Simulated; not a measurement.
# TiFeO3, a composed functional: a self-consistent calculation at fixed positions

Program: an electronic-structure code (development build), plane waves with its own PAW datasets. The cell is a known structure type with other elements put in, at an estimated volume. It was generated, and needn't be a real material.

## Input

Lengths are in Å, energies in eV and positions fractional. Keys for the starting density, mixing and convergence are left out.

```yaml
crystal:
  lattice:
    - [3.46648494, 0.0, 0.0]
    - [0.0, 3.46648494, 0.0]
    - [0.0, 0.0, 3.46648494]
  atoms:
    - { symbol: Ti, position: [0.0, 0.0, 0.0], spin: 1.0 }
    - { symbol: Fe, position: [0.5, 0.5, 0.5], spin: -4.0 }
    - { symbol: O, position: [0.0, 0.0, 0.5] }
    - { symbol: O, position: [0.5, 0.0, 0.0] }
    - { symbol: O, position: [0.0, 0.5, 0.0] }
kpoints:
  mp_grid: { grid: [5, 5, 5], shift: [0, 0, 0] }
magnetization:
  spin_polarized: true
scf:
  occupations: { method: gaussian, width: 0.1005 }
hamiltonian:
  pseudopotentials: { kind: paw }
  xc: { preset: r2scan0, exx: 0.36 }
basis:
  ecutwfc: 500
```

## Result

- Free energy: -8690.5794 eV per cell, -1738.1159 eV per atom (its zero depends on the PAW datasets)
- Energy extrapolated to zero smearing: -8690.5794 eV per cell
- Valence electrons: 46
- k-points at the start of the run: 10
- Spin: collinear
- Total spin moment of the cell: about -4.0 μB

Electrons near each atom are the smooth valence density's integral over a sphere (radii in Å: Ti 1.40, Fe 1.40, O 0.95). The spheres may overlap, only waves up to 11 Å⁻¹ are summed, and the values aren't ionic charges. The spin moments are the program's own, from other spheres that don't overlap.

| Atom | Electrons | Spin moment, μB |
|---|---|---|
| Ti 1 | 15.23 | 0.01 |
| Fe 2 | 14.78 | -3.72 |
| O 3 | 6.09 | -0.06 |
| O 4 | 6.10 | -0.05 |
| O 5 | 6.10 | -0.05 |

Long-wave Fourier components of the smooth valence density, as the integral over the cell of the density times exp(-iG·r), in electrons:

| h k l | d, Å | Re | Im |
|---|---|---|---|
| 0 0 1 | 3.466 | 0.76 | 0.00 |
| 0 1 0 | 3.466 | 0.87 | 0.00 |
| 1 0 0 | 3.466 | 0.87 | 0.00 |
| 0 1 1 | 2.451 | 12.1 | 0.00 |
| 0 1 -1 | 2.451 | 12.1 | 0.00 |
| 1 0 1 | 2.451 | 12.1 | 0.00 |
| 1 0 -1 | 2.451 | 12.1 | 0.00 |
| 1 1 0 | 2.451 | 11.9 | 0.00 |
| 1 -1 0 | 2.451 | 11.9 | 0.00 |
| 1 1 1 | 2.001 | -13.1 | 0.00 |
| 1 1 -1 | 2.001 | -13.1 | 0.00 |
| 1 -1 1 | 2.001 | -13.1 | 0.00 |
| 1 -1 -1 | 2.001 | -13.1 | 0.00 |
| 0 0 2 | 1.733 | 19.0 | 0.00 |

This state isn't known to be the ground state. A hybrid can settle in a wrong state on a partly filled d or f shell, so these values are doubtful.
